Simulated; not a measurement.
# K4O6Pb4, PBE: a self-consistent calculation at fixed positions

Program: an electronic-structure code (development build), plane waves with its own PAW datasets. The cell is a slab in vacuum. It was generated, and needn't be a real material.

## Input

Lengths are in Å, energies in eV and positions fractional. Keys for the starting density, mixing and convergence are left out.

```yaml
crystal:
  lattice:
    - [7.105935, 0.0, 0.0]
    - [-2.29658, -7.07677, 0.0]
    - [0.0, 0.0, 23.54954624]
  atoms:
    - { symbol: K, position: [0.404631, 0.573074, 0.60735614] }
    - { symbol: K, position: [0.112369, 0.797984, 0.4682069] }
    - { symbol: K, position: [0.692542, 0.332069, 0.45397145] }
    - { symbol: K, position: [0.86238, 0.985755, 0.59317682] }
    - { symbol: O, position: [0.098016, 0.47015, 0.39684625] }
    - { symbol: O, position: [0.735293, 0.643161, 0.52859408] }
    - { symbol: O, position: [0.314935, 0.167323, 0.4117367] }
    - { symbol: O, position: [0.78418, 0.706562, 0.39264386] }
    - { symbol: O, position: [0.885119, 0.063967, 0.47441193] }
    - { symbol: O, position: [0.149516, 0.774632, 0.58481652] }
    - { symbol: Pb, position: [0.155, 0.297533, 0.47389245] }
    - { symbol: Pb, position: [0.648251, 0.804602, 0.4668442] }
    - { symbol: Pb, position: [0.383572, 0.031377, 0.59238562] }
    - { symbol: Pb, position: [0.8735, 0.534633, 0.59431161] }
kpoints:
  mp_grid: { grid: [3, 3, 1], shift: [0.0, 0.5, 0.0] }
magnetization:
  spin_polarized: false
scf:
  occupations: { method: fermi_dirac }
hamiltonian:
  pseudopotentials: { kind: paw }
  xc: pbe
basis:
  ecutwfc: 420
```

## Result

- Free energy: -57173.0607 eV per cell, -4083.7901 eV per atom (its zero depends on the PAW datasets)
- Energy extrapolated to zero smearing: -57172.7967 eV per cell
- Valence electrons: 128
- k-points at the start of the run: 5
- Spin: not polarised

Electrons near each atom are the smooth valence density's integral over a sphere (radii in Å: K 1.40, O 0.95, Pb 1.40). The spheres may overlap, only waves up to 11 Å⁻¹ are summed, and the values aren't ionic charges.

| Atom | Electrons |
|---|---|
| K 1 | 7.84 |
| K 2 | 7.86 |
| K 3 | 7.84 |
| K 4 | 7.86 |
| O 5 | 5.29 |
| O 6 | 5.65 |
| O 7 | 5.35 |
| O 8 | 5.34 |
| O 9 | 5.61 |
| O 10 | 5.60 |
| Pb 11 | 12.01 |
| Pb 12 | 12.13 |
| Pb 13 | 12.02 |
| Pb 14 | 12.06 |

Long-wave Fourier components of the smooth valence density, as its integral over the cell times exp(-iG·r), in electrons:

| h k l | d, Å | Re | Im |
|---|---|---|---|
| 0 0 1 | 23.549 | -113 | 8.54 |
| 0 0 2 | 11.775 | 74.7 | -11.3 |
| 0 0 3 | 7.850 | -27.9 | 5.57 |
| 0 1 0 | 7.077 | -1.87 | 12.3 |
| 0 1 1 | 6.777 | -5.97 | -8.15 |
| 0 1 -1 | 6.777 | 7.08 | -12.4 |
| 1 0 0 | 6.759 | 11.8 | 5.83 |
| 1 0 1 | 6.497 | -9.81 | -9.00 |
| 1 0 -1 | 6.497 | -12.1 | -3.16 |
| 0 1 2 | 6.066 | 13.9 | 1.90 |
| 0 1 -2 | 6.066 | -8.74 | 8.35 |
| 0 0 4 | 5.887 | -10.6 | 7.00 |
| 1 -1 0 | 5.877 | 9.54 | -6.57 |
| 1 0 2 | 5.862 | 7.00 | 11.0 |

This state isn't known to be the ground state.
